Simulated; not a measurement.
# Pd2SmAl3, PBE: a self-consistent calculation at fixed positions

Program: an electronic-structure code (development build), plane waves with its own PAW datasets. The cell is strained, with displaced atoms. It was generated, and needn't be a real material.

## Input

Lengths are in Å, energies in eV and positions fractional. Keys for the starting density, mixing and convergence are left out.

```yaml
crystal:
  lattice:
    - [2.875455, 4.802541, -0.031343]
    - [-2.654314, 4.674865, 0.034872]
    - [-0.051372, 0.001581, 4.185599]
  atoms:
    - { symbol: Pd, position: [0.310597, 0.348637, 0.003931], spin: 1.0 }
    - { symbol: Pd, position: [0.713009, 0.632925, 0.022105], spin: 1.0 }
    - { symbol: Sm, position: [0.020563, 0.994054, 0.977338], spin: 5.0 }
    - { symbol: Al, position: [0.498276, 0.514715, 0.504194], spin: 0.0 }
    - { symbol: Al, position: [0.506298, 9.7e-05, 0.494182], spin: 0.0 }
    - { symbol: Al, position: [0.037731, 0.449602, 0.488848], spin: 0.0 }
kpoints:
  mp_grid: { grid: [4, 4, 4], shift: [0.0, 0.0, 0.5] }
magnetization:
  spin_polarized: true
scf:
  occupations: { method: fermi_dirac }
hamiltonian:
  pseudopotentials: { kind: paw }
  xc: pbe
basis:
  ecutwfc: 420
```

## Result

- Free energy: -23807.0461 eV per cell, -3967.8410 eV per atom (its zero depends on the PAW datasets)
- Energy extrapolated to zero smearing: -23806.8982 eV per cell
- Valence electrons: 61
- k-points at the start of the run: 32
- Spin: collinear
- Total spin moment of the cell: about 5.9 μB

Electrons near each atom are the smooth valence density's integral over a sphere (radii in Å: Pd 1.40, Sm 1.40, Al 1.40). The spheres may overlap, only waves up to 11 Å⁻¹ are summed, and the values aren't ionic charges. The spin moments are the program's own, from other spheres that don't overlap.

| Atom | Electrons | Spin moment, μB |
|---|---|---|
| Pd 1 | 17.51 | 0.00 |
| Pd 2 | 17.44 | 0.00 |
| Sm 3 | 13.74 | 5.52 |
| Al 4 | 2.23 | 0.00 |
| Al 5 | 2.24 | 0.00 |
| Al 6 | 2.41 | 0.00 |

Long-wave Fourier components of the smooth valence density, as its integral over the cell times exp(-iG·r), in electrons:

| h k l | d, Å | Re | Im |
|---|---|---|---|
| 1 0 0 | 4.871 | 1.36 | -1.29 |
| 1 1 0 | 4.735 | -6.14 | -1.06 |
| 0 1 0 | 4.678 | -8.15 | -0.99 |
| 0 0 1 | 4.185 | 35.7 | -0.85 |
| 1 0 -1 | 3.207 | 0.89 | -2.34 |
| 0 1 1 | 3.152 | -4.54 | 2.15 |
| 1 0 1 | 3.142 | 3.87 | 1.19 |
| 1 1 1 | 3.138 | -4.73 | 2.07 |
| 1 1 -1 | 3.133 | -2.70 | -2.92 |
| 0 1 -1 | 3.086 | -6.39 | -3.04 |
| 2 1 0 | 2.797 | 28.5 | -3.58 |
| 1 -1 0 | 2.762 | 27.6 | -3.76 |
| 1 2 0 | 2.688 | 28.5 | 0.64 |
| 2 0 0 | 2.436 | -8.53 | 0.47 |

This state isn't known to be the ground state. An open f shell has many self-consistent states, and a run often ends in a higher one.
